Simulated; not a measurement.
# Cu2Ga2Se4, PBE +U: a self-consistent calculation at fixed positions

Program: an electronic-structure code (development build), plane waves with its own PAW datasets. The cell is strained, with displaced atoms. It was generated, and needn't be a real material.

## Input

Lengths are in Å, energies in eV and positions fractional. Keys for the starting density, mixing and convergence are left out.

```yaml
crystal:
  lattice:
    - [0.021914, 5.62862, -0.017638]
    - [5.673649, 0.021914, 0.049298]
    - [2.799414, 2.842572, -5.360334]
  atoms:
    - { symbol: Cu, position: [0.996676, 0.988942, 0.00064] }
    - { symbol: Cu, position: [0.755488, 0.259181, 0.500621] }
    - { symbol: Ga, position: [0.500322, 0.502331, 0.995619] }
    - { symbol: Ga, position: [0.261273, 0.744615, 0.49423] }
    - { symbol: Se, position: [0.376088, 0.369974, 0.745677] }
    - { symbol: Se, position: [0.631106, 0.124353, 0.248759] }
    - { symbol: Se, position: [0.867638, 0.866647, 0.756468] }
    - { symbol: Se, position: [0.126681, 0.618808, 0.260207] }
kpoints:
  mp_grid: { grid: [4, 4, 4], shift: [0.5, 0.0, 0.0] }
magnetization:
  spin_polarized: false
scf:
  occupations: { method: gaussian, width: 0.1029 }
hamiltonian:
  pseudopotentials: { kind: paw }
  xc: pbe
  hubbard:
    projectors: all-electron-ortho-atomic
    sites:
      - { species: Cu, l: d, u_eff: 2.84 }
      - { species: Se, l: p, u_eff: 0.0 }
    v: [{ species: [Cu, Se], l: [d, p], v: 1.34, r_cut: 2.805 }]
basis:
  ecutwfc: 420
```

## Result

- Free energy: -42695.9071 eV per cell, -5336.9884 eV per atom (its zero depends on the PAW datasets)
- Energy extrapolated to zero smearing: -42695.9071 eV per cell
- Valence electrons: 128
- k-points at the start of the run: 32
- Spin: not polarised

Electrons near each atom are the smooth valence density's integral over a sphere (radii in Å: Cu 1.40, Ga 1.40, Se 1.40). The spheres may overlap, only waves up to 11 Å⁻¹ are summed, and the values aren't ionic charges.

| Atom | Electrons |
|---|---|
| Cu 1 | 18.62 |
| Cu 2 | 18.66 |
| Ga 3 | 12.15 |
| Ga 4 | 12.17 |
| Se 5 | 15.18 |
| Se 6 | 15.14 |
| Se 7 | 15.16 |
| Se 8 | 15.21 |

Long-wave Fourier components of the smooth valence density, as its integral over the cell times exp(-iG·r), in electrons:

| h k l | d, Å | Re | Im |
|---|---|---|---|
| 0 0 1 | 5.375 | -0.59 | -0.09 |
| 0 1 0 | 5.054 | 4.12 | -4.83 |
| 1 0 1 | 5.000 | 5.52 | -5.43 |
| 0 1 1 | 4.981 | 8.62 | 7.12 |
| 1 0 0 | 4.973 | 5.60 | 7.22 |
| 1 1 1 | 4.011 | 0.04 | 0.89 |
| 1 -1 0 | 3.980 | 0.06 | 0.63 |
| 1 1 0 | 3.227 | 47.4 | 45.0 |
| 1 -1 1 | 3.225 | 51.2 | 44.7 |
| 1 1 2 | 3.203 | 48.3 | -44.8 |
| 1 -1 -1 | 3.173 | 47.6 | -46.7 |
| 0 1 -1 | 3.054 | 7.92 | 7.05 |
| 1 0 2 | 3.032 | 6.61 | 6.81 |
| 1 0 -1 | 3.014 | 6.31 | -3.31 |

This state isn't known to be the ground state.
